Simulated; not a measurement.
# La2Ta2F8, a composed functional: a self-consistent calculation at fixed positions

Program: an electronic-structure code (development build), plane waves with its own PAW datasets. The cell is a known structure type with other elements put in, at an estimated volume. It was generated, and needn't be a real material.

## Input

Lengths are in Å, energies in eV and positions fractional. Keys for the starting density, mixing and convergence are left out.

```yaml
crystal:
  lattice:
    - [5.439669, 0.0, 0.0]
    - [0.0, 5.802307, 0.0]
    - [-0.635467, 0.0, 5.603163]
  atoms:
    - { symbol: La, position: [0.5, 0.73345, 0.25] }
    - { symbol: La, position: [0.5, 0.26655, 0.75] }
    - { symbol: Ta, position: [0.0, 0.1945, 0.25] }
    - { symbol: Ta, position: [0.0, 0.8055, 0.75] }
    - { symbol: F, position: [0.2491, 0.4171, 0.3987] }
    - { symbol: F, position: [0.7509, 0.4171, 0.1013] }
    - { symbol: F, position: [0.7509, 0.5829, 0.6013] }
    - { symbol: F, position: [0.2491, 0.5829, 0.8987] }
    - { symbol: F, position: [0.2316, 0.0617, 0.0041] }
    - { symbol: F, position: [0.7684, 0.0617, 0.4959] }
    - { symbol: F, position: [0.7684, 0.9383, 0.9959] }
    - { symbol: F, position: [0.2316, 0.9383, 0.5041] }
kpoints:
  mp_grid: { grid: [4, 3, 3], shift: [0.5, 0.0, 0.5] }
magnetization:
  spin_polarized: false
scf:
  occupations: { method: fermi_dirac }
  lower_state_search: "off"
hamiltonian:
  pseudopotentials: { kind: paw }
  xc: { exchange: r2scan, correlation: pbe }
basis:
  ecutwfc: 500
```

## Result

- Free energy: -38895.3722 eV per cell, -3241.2810 eV per atom (its zero depends on the PAW datasets)
- Energy extrapolated to zero smearing: -38895.2108 eV per cell
- Valence electrons: 104
- k-points at the start of the run: 12
- Spin: not polarised

Electrons near each atom are the smooth valence density's integral over a sphere (radii in Å: La 1.40, Ta 1.40, F 0.96). The spheres may overlap, only waves up to 11 Å⁻¹ are summed, and the values aren't ionic charges.

| Atom | Electrons |
|---|---|
| La 1 | 8.23 |
| La 2 | 8.23 |
| Ta 3 | 11.48 |
| Ta 4 | 11.48 |
| F 5 | 6.83 |
| F 6 | 6.83 |
| F 7 | 6.83 |
| F 8 | 6.83 |
| F 9 | 6.81 |
| F 10 | 6.81 |
| F 11 | 6.81 |
| F 12 | 6.81 |

Long-wave Fourier components of the smooth valence density, as its integral over the cell times exp(-iG·r), in electrons:

| h k l | d, Å | Re | Im |
|---|---|---|---|
| 0 1 0 | 5.802 | 7.17 | 0.00 |
| 1 0 0 | 5.405 | 8.55 | 0.00 |
| 0 1 1 | 4.031 | -11.6 | 0.00 |
| 0 1 -1 | 4.031 | 11.6 | 0.00 |
| 1 1 0 | 3.955 | 9.55 | 0.00 |
| 1 -1 0 | 3.955 | 9.55 | 0.00 |
| 1 1 -1 | 3.365 | 24.2 | 0.00 |
| 1 -1 -1 | 3.365 | -24.2 | 0.00 |
| 1 1 1 | 3.112 | -20.6 | 0.00 |
| 1 -1 1 | 3.112 | 20.6 | 0.00 |
| 0 2 0 | 2.901 | 8.69 | 0.00 |
| 0 0 2 | 2.802 | 7.72 | 0.00 |
| 2 0 0 | 2.703 | -22.0 | 0.00 |
| 1 0 -2 | 2.610 | -21.0 | 0.00 |

This state isn't known to be the ground state.
